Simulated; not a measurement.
# Ca4Au4Pb2, PBEsol: a self-consistent calculation at fixed positions

Program: an electronic-structure code (development build), plane waves with its own PAW datasets. The cell is strained, with displaced atoms. It was generated, and needn't be a real material.

## Input

Lengths are in Å, energies in eV and positions fractional. Keys for the starting density, mixing and convergence are left out.

```yaml
crystal:
  lattice:
    - [8.361524, 0.205936, -0.199667]
    - [0.205936, 8.153069, -0.052542]
    - [-0.095024, -0.025006, 3.986014]
  atoms:
    - { symbol: Ca, position: [0.170751, 0.692994, 0.475542] }
    - { symbol: Ca, position: [0.328724, 0.192767, 0.513708] }
    - { symbol: Ca, position: [0.843137, 0.306415, 0.473443] }
    - { symbol: Ca, position: [0.676565, 0.822586, 0.527259] }
    - { symbol: Au, position: [0.622003, 0.112343, 0.959759] }
    - { symbol: Au, position: [0.880096, 0.620647, 0.007669] }
    - { symbol: Au, position: [0.375915, 0.875548, 0.01103] }
    - { symbol: Au, position: [0.120847, 0.357678, 0.018174] }
    - { symbol: Pb, position: [0.989409, 0.991113, 0.019567] }
    - { symbol: Pb, position: [0.504839, 0.489316, 0.980451] }
kpoints:
  mp_grid: { grid: [2, 3, 5], shift: [0.5, 0.0, 0.5] }
magnetization:
  spin_polarized: false
scf:
  occupations: { method: fermi_dirac }
  lower_state_search: "off"
hamiltonian:
  pseudopotentials: { kind: paw }
  xc: pbesol
basis:
  ecutwfc: 420
```

## Result

- Free energy: -82719.5085 eV per cell, -8271.9509 eV per atom (its zero depends on the PAW datasets)
- Energy extrapolated to zero smearing: -82719.4402 eV per cell
- Valence electrons: 144
- k-points at the start of the run: 15
- Spin: not polarised

Electrons near each atom are the smooth valence density's integral over a sphere (radii in Å: Ca 1.40, Au 1.40, Pb 1.40). The spheres may overlap, only waves up to 11 Å⁻¹ are summed, and the values aren't ionic charges.

| Atom | Electrons |
|---|---|
| Ca 1 | 8.38 |
| Ca 2 | 8.43 |
| Ca 3 | 8.39 |
| Ca 4 | 8.41 |
| Au 5 | 17.81 |
| Au 6 | 17.80 |
| Au 7 | 17.78 |
| Au 8 | 17.82 |
| Pb 9 | 12.00 |
| Pb 10 | 11.96 |

Long-wave Fourier components of the smooth valence density, as its integral over the cell times exp(-iG·r), in electrons:

| h k l | d, Å | Re | Im |
|---|---|---|---|
| 1 0 0 | 8.347 | 1.37 | 0.72 |
| 0 1 0 | 8.145 | 2.96 | -1.14 |
| 1 1 0 | 5.979 | -17.9 | 0.24 |
| 1 -1 0 | 5.691 | -15.3 | 1.06 |
| 2 0 0 | 4.173 | 7.41 | 1.56 |
| 0 2 0 | 4.073 | -0.60 | 3.12 |
| 0 0 1 | 3.982 | 48.7 | -0.16 |
| 2 1 0 | 3.791 | -20.1 | -2.31 |
| 1 2 0 | 3.734 | 17.7 | 5.42 |
| 1 0 -1 | 3.662 | 4.01 | 8.14 |
| 2 -1 0 | 3.642 | 16.6 | 0.51 |
| 0 1 -1 | 3.593 | -0.98 | -2.53 |
| 1 -2 0 | 3.591 | -25.6 | 6.14 |
| 0 1 1 | 3.562 | 2.39 | 2.62 |

This state isn't known to be the ground state.
